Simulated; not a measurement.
# O8P2Rb2, PBEsol: a self-consistent calculation at fixed positions

Program: an electronic-structure code (development build), plane waves with its own PAW datasets. The cell is a known structure type with other elements put in, at an estimated volume. It was generated, and needn't be a real material.

## Input

Lengths are in Å, energies in eV and positions fractional. Keys for the starting density, mixing and convergence are left out.

```yaml
crystal:
  lattice:
    - [0.0, 5.351971, 0.0]
    - [5.351971, 0.0, 0.0]
    - [2.675985, 2.675985, -6.896328]
  atoms:
    - { symbol: O, position: [0.6692, 0.4387, 0.123] }
    - { symbol: O, position: [0.1887, 0.4578, 0.623] }
    - { symbol: O, position: [0.2078, 0.4383, 0.123] }
    - { symbol: O, position: [0.1883, 0.9192, 0.623] }
    - { symbol: O, position: [0.0808, 0.8113, 0.377] }
    - { symbol: O, position: [0.5613, 0.7922, 0.877] }
    - { symbol: O, position: [0.5422, 0.8117, 0.377] }
    - { symbol: O, position: [0.5617, 0.3308, 0.877] }
    - { symbol: P, position: [0.5, 0.5, 0.0] }
    - { symbol: P, position: [0.25, 0.75, 0.5] }
    - { symbol: Rb, position: [0.0, 0.0, 0.0] }
    - { symbol: Rb, position: [0.75, 0.25, 0.5] }
kpoints:
  mp_grid: { grid: [4, 4, 3], shift: [0.0, 0.0, 0.5] }
magnetization:
  spin_polarized: false
scf:
  occupations: { method: fermi_dirac, width: 0.0152 }
  lower_state_search: "off"
hamiltonian:
  pseudopotentials: { kind: paw }
  xc: pbesol
total_charge: 1
basis:
  ecutwfc: 420
```

## Result

- Free energy: -12400.0176 eV per cell, -1033.3348 eV per atom (its zero depends on the PAW datasets)
- Energy extrapolated to zero smearing: -12400.0080 eV per cell
- Valence electrons: 75
- k-points at the start of the run: 26
- Spin: not polarised

Electrons near each atom are the smooth valence density's integral over a sphere (radii in Å: O 0.95, P 1.39, Rb 1.40). The spheres may overlap, only waves up to 11 Å⁻¹ are summed, and the values aren't ionic charges.

| Atom | Electrons |
|---|---|
| O 1 | 5.69 |
| O 2 | 5.69 |
| O 3 | 5.69 |
| O 4 | 5.69 |
| O 5 | 5.69 |
| O 6 | 5.69 |
| O 7 | 5.69 |
| O 8 | 5.69 |
| P 9 | 10.58 |
| P 10 | 10.58 |
| Rb 11 | 7.43 |
| Rb 12 | 7.43 |

Long-wave Fourier components of the smooth valence density, as its integral over the cell times exp(-iG·r), in electrons:

| h k l | d, Å | Re | Im |
|---|---|---|---|
| 0 1 0 | 4.989 | -4.21 | 4.21 |
| 0 1 1 | 4.989 | -4.21 | -4.21 |
| 1 0 0 | 4.989 | -4.21 | -4.21 |
| 1 0 1 | 4.989 | -4.21 | 4.21 |
| 0 1 2 | 3.487 | -9.11 | 9.11 |
| 0 1 -1 | 3.487 | -9.11 | -9.11 |
| 1 0 2 | 3.487 | -9.11 | -9.11 |
| 1 0 -1 | 3.487 | -9.11 | 9.11 |
| 0 0 2 | 3.448 | 14.7 | 0.00 |
| 1 1 0 | 3.318 | 16.4 | 0.00 |
| 1 -1 1 | 3.318 | 16.4 | 0.00 |
| 1 -1 -1 | 3.318 | 16.4 | 0.00 |
| 1 1 2 | 3.318 | 16.4 | 0.00 |
| 0 2 1 | 2.676 | 10.0 | 0.00 |

This state isn't known to be the ground state.
